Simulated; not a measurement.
# CaMgC2O6, r2SCAN: a self-consistent calculation at fixed positions

Program: an electronic-structure code (development build), plane waves with its own PAW datasets. The cell matches entry 9000573 of the Crystallography Open Database, at 1.017 times its volume per atom.

## Input

Lengths are in Å, energies in eV and positions fractional. Keys for the starting density, mixing and convergence are left out.

```yaml
crystal:
  lattice:
    - [4.830255, 0.0, 0.0]
    - [-2.415127, 4.183124, 0.0]
    - [-2.415127, 1.394371, 5.357899]
  atoms:
    - { symbol: Ca, position: [0.0, 0.0, 0.0] }
    - { symbol: Mg, position: [0.5, 0.5, 0.5] }
    - { symbol: C, position: [0.7577, 0.2423, 0.2731] }
    - { symbol: C, position: [0.2423, 0.7577, 0.7269] }
    - { symbol: O, position: [0.0389, 0.279, 0.268] }
    - { symbol: O, position: [0.721, 0.4919, 0.268] }
    - { symbol: O, position: [0.5081, 0.9611, 0.268] }
    - { symbol: O, position: [0.9611, 0.721, 0.732] }
    - { symbol: O, position: [0.279, 0.5081, 0.732] }
    - { symbol: O, position: [0.4919, 0.0389, 0.732] }
kpoints:
  mp_grid: { grid: [5, 5, 4], shift: [0.5, 0.5, 0.5] }
magnetization:
  spin_polarized: false
scf:
  occupations: { method: fermi_dirac }
  lower_state_search: "off"
hamiltonian:
  pseudopotentials: { kind: paw }
  xc: r2scan
basis:
  ecutwfc: 500
```

## Result

- Free energy: -7670.5813 eV per cell, -767.0581 eV per atom (its zero depends on the PAW datasets)
- Energy extrapolated to zero smearing: -7670.5813 eV per cell
- Valence electrons: 64
- k-points at the start of the run: 50
- Spin: not polarised

Electrons near each atom are the smooth valence density's integral over a sphere (radii in Å: Ca 1.40, Mg 1.40, C 1.06, O 0.95). The spheres may overlap, only waves up to 11 Å⁻¹ are summed, and the values aren't ionic charges.

| Atom | Electrons |
|---|---|
| Ca 1 | 8.46 |
| Mg 2 | 9.47 |
| C 3 | 5.90 |
| C 4 | 5.90 |
| O 5 | 6.01 |
| O 6 | 6.01 |
| O 7 | 6.01 |
| O 8 | 6.01 |
| O 9 | 6.01 |
| O 10 | 6.01 |

Long-wave Fourier components of the smooth valence density, as its integral over the cell times exp(-iG·r), in electrons:

| h k l | d, Å | Re | Im |
|---|---|---|---|
| 0 0 1 | 5.358 | -5.37 | 0.00 |
| 1 0 0 | 4.048 | -2.95 | 0.00 |
| 0 1 0 | 4.048 | -2.95 | 0.00 |
| 1 -1 -1 | 4.048 | -2.95 | 0.00 |
| 0 1 1 | 3.711 | 1.78 | 0.00 |
| 1 0 -1 | 3.711 | 1.78 | 0.00 |
| 1 -1 0 | 3.711 | 1.78 | 0.00 |
| 0 1 -1 | 2.898 | 23.2 | 0.00 |
| 1 0 1 | 2.898 | 23.2 | 0.00 |
| 1 -1 -2 | 2.898 | 23.2 | 0.00 |
| 0 0 2 | 2.679 | -16.0 | 0.00 |
| 0 1 2 | 2.549 | 2.06 | 0.00 |
| 1 0 -2 | 2.549 | 2.06 | 0.00 |
| 1 -1 1 | 2.549 | 2.07 | 0.00 |

This state isn't known to be the ground state.
